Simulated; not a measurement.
# Na2O8V2Ca2, revPBE: a self-consistent calculation at fixed positions

Program: an electronic-structure code (development build), plane waves with its own PAW datasets. The cell is disordered. It was generated, and needn't be a real material.

## Input

Lengths are in Å, energies in eV and positions fractional. Keys for the starting density, mixing and convergence are left out.

```yaml
crystal:
  lattice:
    - [5.775394, 0.734212, 0.355847]
    - [-1.055152, 6.372908, -1.491901]
    - [1.068973, -0.838646, 5.955412]
  atoms:
    - { symbol: Na, position: [0.520146, 0.665195, 0.172837] }
    - { symbol: Na, position: [0.04698, 0.591964, 0.035031] }
    - { symbol: O, position: [0.939799, 0.777801, 0.756106] }
    - { symbol: O, position: [0.743336, 0.985395, 0.273778] }
    - { symbol: O, position: [0.397775, 0.895676, 0.983926] }
    - { symbol: O, position: [0.458083, 0.115463, 0.351786] }
    - { symbol: O, position: [0.370498, 0.049946, 0.763423] }
    - { symbol: O, position: [0.709265, 0.865354, 0.508949] }
    - { symbol: O, position: [0.520092, 0.2439, 0.125059] }
    - { symbol: O, position: [0.436726, 0.61603, 0.778827] }
    - { symbol: V, position: [0.005483, 0.129476, 0.031393] }
    - { symbol: V, position: [0.109202, 0.959348, 0.496961] }
    - { symbol: Ca, position: [0.189014, 0.439362, 0.471539] }
    - { symbol: Ca, position: [0.691, 0.285649, 0.674772] }
kpoints:
  mp_grid: { grid: [3, 3, 3], shift: [0.5, 0.0, 0.5] }
magnetization:
  spin_polarized: false
scf:
  occupations: { method: fermi_dirac, width: 0.0992 }
  lower_state_search: "off"
hamiltonian:
  pseudopotentials: { kind: paw }
  xc: revpbe
basis:
  ecutwfc: 420
```

## Result

- Free energy: -16979.3576 eV per cell, -1212.8113 eV per atom (its zero depends on the PAW datasets)
- Energy extrapolated to zero smearing: -16979.1289 eV per cell
- Valence electrons: 112
- k-points at the start of the run: 14
- Spin: not polarised

Electrons near each atom are the smooth valence density's integral over a sphere (radii in Å: Na 1.40, O 0.95, V 1.40, Ca 1.40). The spheres may overlap, only waves up to 11 Å⁻¹ are summed, and the values aren't ionic charges.

| Atom | Electrons |
|---|---|
| Na 1 | 8.36 |
| Na 2 | 8.32 |
| O 3 | 5.42 |
| O 4 | 5.41 |
| O 5 | 5.25 |
| O 6 | 5.40 |
| O 7 | 5.36 |
| O 8 | 5.33 |
| O 9 | 5.37 |
| O 10 | 5.44 |
| V 11 | 11.55 |
| V 12 | 11.65 |
| Ca 13 | 8.48 |
| Ca 14 | 8.45 |

Long-wave Fourier components of the smooth valence density, as its integral over the cell times exp(-iG·r), in electrons:

| h k l | d, Å | Re | Im |
|---|---|---|---|
| 0 1 0 | 6.131 | 18.7 | 1.31 |
| 1 0 0 | 5.692 | -1.15 | -6.02 |
| 0 0 1 | 5.523 | 1.15 | -1.59 |
| 0 1 -1 | 5.193 | -3.67 | 4.22 |
| 1 0 1 | 4.467 | 1.14 | 3.78 |
| 1 1 0 | 4.246 | 4.45 | 4.28 |
| 1 -1 1 | 4.210 | 5.20 | 0.69 |
| 1 -1 0 | 4.101 | 1.87 | 1.63 |
| 1 0 -1 | 3.600 | -1.82 | -4.60 |
| 1 1 -1 | 3.547 | -0.77 | -17.3 |
| 0 1 1 | 3.499 | -8.60 | -0.95 |
| 0 2 -1 | 3.252 | -3.24 | -20.4 |
| 1 1 1 | 3.210 | 5.02 | -4.47 |
| 0 2 0 | 3.065 | 5.85 | -10.8 |

This state isn't known to be the ground state.
